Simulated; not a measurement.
# Ce2Te2, r2SCAN: a self-consistent calculation at fixed positions

Program: an electronic-structure code (development build), plane waves with its own PAW datasets. The cell is a known structure type with other elements put in, then strained and with its atoms displaced. It was generated, and needn't be a real material.

## Input

Lengths are in Å, energies in eV and positions fractional. Keys for the starting density, mixing and convergence are left out.

```yaml
crystal:
  lattice:
    - [4.338821, 0.072415, -0.065047]
    - [-2.106697, 3.807998, 0.015442]
    - [-0.096732, -0.029331, 6.558015]
  atoms:
    - { symbol: Ce, position: [0.995596, 0.977908, 0.991747] }
    - { symbol: Ce, position: [0.980544, 0.010518, 0.488291] }
    - { symbol: Te, position: [0.337136, 0.682532, 0.229844] }
    - { symbol: Te, position: [0.696021, 0.328385, 0.741525] }
kpoints:
  mp_grid: { grid: [5, 5, 3], shift: [0.0, 0.0, 0.0] }
magnetization:
  spin_polarized: false
scf:
  occupations: { method: gaussian, width: 0.0313 }
  lower_state_search: standard
hamiltonian:
  pseudopotentials: { kind: paw }
  xc: r2scan
basis:
  ecutwfc: 500
```

## Result

- Free energy: -27173.0488 eV per cell, -6793.2622 eV per atom (its zero depends on the PAW datasets)
- Energy extrapolated to zero smearing: -27173.0439 eV per cell
- Valence electrons: 56
- k-points at the start of the run: 38
- Spin: not polarised

Electrons near each atom are the smooth valence density's integral over a sphere (radii in Å: Ce 1.40, Te 1.40). The spheres may overlap, only waves up to 11 Å⁻¹ are summed, and the values aren't ionic charges.

| Atom | Electrons |
|---|---|
| Ce 1 | 9.57 |
| Ce 2 | 9.52 |
| Te 3 | 14.45 |
| Te 4 | 14.45 |

Long-wave Fourier components of the smooth valence density, as its integral over the cell times exp(-iG·r), in electrons:

| h k l | d, Å | Re | Im |
|---|---|---|---|
| 0 0 1 | 6.556 | 1.05 | -0.12 |
| 0 1 0 | 3.842 | 2.92 | 0.83 |
| 1 0 0 | 3.830 | 3.27 | 2.02 |
| 1 -1 0 | 3.724 | -1.38 | 1.46 |
| 1 0 -1 | 3.352 | 18.0 | -3.94 |
| 0 1 -1 | 3.327 | -18.6 | 3.55 |
| 0 1 1 | 3.303 | 17.9 | 1.97 |
| 0 0 2 | 3.278 | -9.76 | -2.36 |
| 1 -1 -1 | 3.268 | -16.1 | 1.14 |
| 1 0 1 | 3.265 | -18.5 | -0.34 |
| 1 -1 1 | 3.209 | 15.3 | -1.34 |
| 1 0 -2 | 2.528 | 13.8 | -2.50 |
| 0 1 -2 | 2.504 | 11.8 | -1.78 |
| 1 -1 -2 | 2.487 | 14.4 | -2.72 |

This state isn't known to be the ground state.
